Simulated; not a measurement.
# Ge4, a composed functional: a self-consistent calculation at fixed positions

Program: an electronic-structure code (development build), plane waves with its own PAW datasets. The cell is strained, with displaced atoms. It was generated, and needn't be a real material.

## Input

Lengths are in Å, energies in eV and positions fractional. Keys for the starting density, mixing and convergence are left out.

```yaml
crystal:
  lattice:
    - [-2.862962, 5.705012, 2.851786]
    - [2.854443, -0.007131, 2.857529]
    - [2.852335, 2.849704, -0.005023]
  atoms:
    - { symbol: Ge, position: [0.018552, 0.06591, 0.930385] }
    - { symbol: Ge, position: [0.51877, 0.460752, 0.981509] }
    - { symbol: Ge, position: [0.129207, 0.36214, 0.270767] }
    - { symbol: Ge, position: [0.595898, 0.873751, 0.281489] }
kpoints:
  mp_grid: { grid: [3, 5, 6], shift: [0.0, 0.0, 0.0] }
magnetization:
  spin_polarized: false
scf:
  occupations: { method: fermi_dirac }
  lower_state_search: "off"
hamiltonian:
  pseudopotentials: { kind: paw }
  xc: { exchange: rpbe, correlation: none }
basis:
  ecutwfc: 420
```

## Result

- Free energy: -17031.2349 eV per cell, -4257.8087 eV per atom (its zero depends on the PAW datasets)
- Energy extrapolated to zero smearing: -17031.2268 eV per cell
- Valence electrons: 56
- k-points at the start of the run: 46
- Spin: not polarised

Electrons near each atom are the smooth valence density's integral over a sphere (radii in Å: Ge 1.40). The spheres may overlap, only waves up to 11 Å⁻¹ are summed, and the values aren't ionic charges.

| Atom | Electrons |
|---|---|
| Ge 1 | 13.10 |
| Ge 2 | 13.22 |
| Ge 3 | 13.20 |
| Ge 4 | 13.17 |

Long-wave Fourier components of the smooth valence density, as its integral over the cell times exp(-iG·r), in electrons:

| h k l | d, Å | Re | Im |
|---|---|---|---|
| 1 0 0 | 6.595 | -1.69 | -2.00 |
| 0 1 0 | 3.449 | -0.03 | -7.18 |
| 1 0 1 | 3.442 | -1.48 | 4.42 |
| 0 1 1 | 3.440 | -0.47 | -4.31 |
| 1 -1 0 | 3.302 | 18.7 | 19.6 |
| 0 0 1 | 3.299 | 16.2 | -14.7 |
| 2 0 0 | 3.298 | 22.9 | -24.4 |
| 1 1 1 | 3.291 | 20.9 | 21.9 |
| 1 1 0 | 2.859 | -1.18 | -5.83 |
| 1 -1 -1 | 2.856 | -0.51 | -9.26 |
| 2 0 1 | 2.853 | 0.03 | 0.92 |
| 2 -1 0 | 2.623 | 4.21 | 3.02 |
| 1 0 -1 | 2.623 | 0.98 | -3.91 |
| 2 1 1 | 2.616 | 1.69 | -4.68 |

This state isn't known to be the ground state.
